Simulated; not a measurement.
# ZrIr3, PBE: a self-consistent calculation at fixed positions

Program: an electronic-structure code (development build), plane waves with its own PAW datasets. The cell is a known structure type with other elements put in, at an estimated volume. It was generated, and needn't be a real material.

## Input

Lengths are in Å, energies in eV and positions fractional. Keys for the starting density, mixing and convergence are left out.

```yaml
crystal:
  lattice:
    - [4.027256, 0.0, 0.0]
    - [0.0, 4.027256, 0.0]
    - [0.0, 0.0, 4.027256]
  atoms:
    - { symbol: Zr, position: [0.0, 0.0, 0.0] }
    - { symbol: Ir, position: [0.0, 0.5, 0.5] }
    - { symbol: Ir, position: [0.5, 0.0, 0.5] }
    - { symbol: Ir, position: [0.5, 0.5, 0.0] }
kpoints:
  mp_grid: { grid: [5, 5, 5], shift: [0.0, 0.0, 0.0] }
magnetization:
  spin_polarized: false
scf:
  occupations: { method: fermi_dirac }
  lower_state_search: "off"
hamiltonian:
  pseudopotentials: { kind: paw }
  xc: pbe
basis:
  ecutwfc: 420
```

## Result

- Free energy: -39992.7098 eV per cell, -9998.1774 eV per atom (its zero depends on the PAW datasets)
- Energy extrapolated to zero smearing: -39992.6706 eV per cell
- Valence electrons: 63
- k-points at the start of the run: 10
- Spin: not polarised

Electrons near each atom are the smooth valence density's integral over a sphere (radii in Å: Zr 1.40, Ir 1.40). The spheres may overlap, only waves up to 11 Å⁻¹ are summed, and the values aren't ionic charges.

| Atom | Electrons |
|---|---|
| Zr 1 | 10.24 |
| Ir 2 | 16.00 |
| Ir 3 | 16.00 |
| Ir 4 | 16.00 |

Long-wave Fourier components of the smooth valence density, as its integral over the cell times exp(-iG·r), in electrons:

| h k l | d, Å | Re | Im |
|---|---|---|---|
| 0 0 1 | 4.027 | -4.61 | 0.00 |
| 0 1 0 | 4.027 | -4.61 | 0.00 |
| 1 0 0 | 4.027 | -4.61 | 0.00 |
| 0 1 1 | 2.848 | -3.88 | 0.00 |
| 0 1 -1 | 2.848 | -3.88 | 0.00 |
| 1 0 1 | 2.848 | -3.88 | 0.00 |
| 1 0 -1 | 2.848 | -3.88 | 0.00 |
| 1 1 0 | 2.848 | -3.88 | 0.00 |
| 1 -1 0 | 2.848 | -3.88 | 0.00 |
| 1 1 1 | 2.325 | 25.8 | 0.00 |
| 1 1 -1 | 2.325 | 25.8 | 0.00 |
| 1 -1 1 | 2.325 | 25.8 | 0.00 |
| 1 -1 -1 | 2.325 | 25.8 | 0.00 |
| 0 0 2 | 2.014 | 20.4 | 0.00 |

This state isn't known to be the ground state.
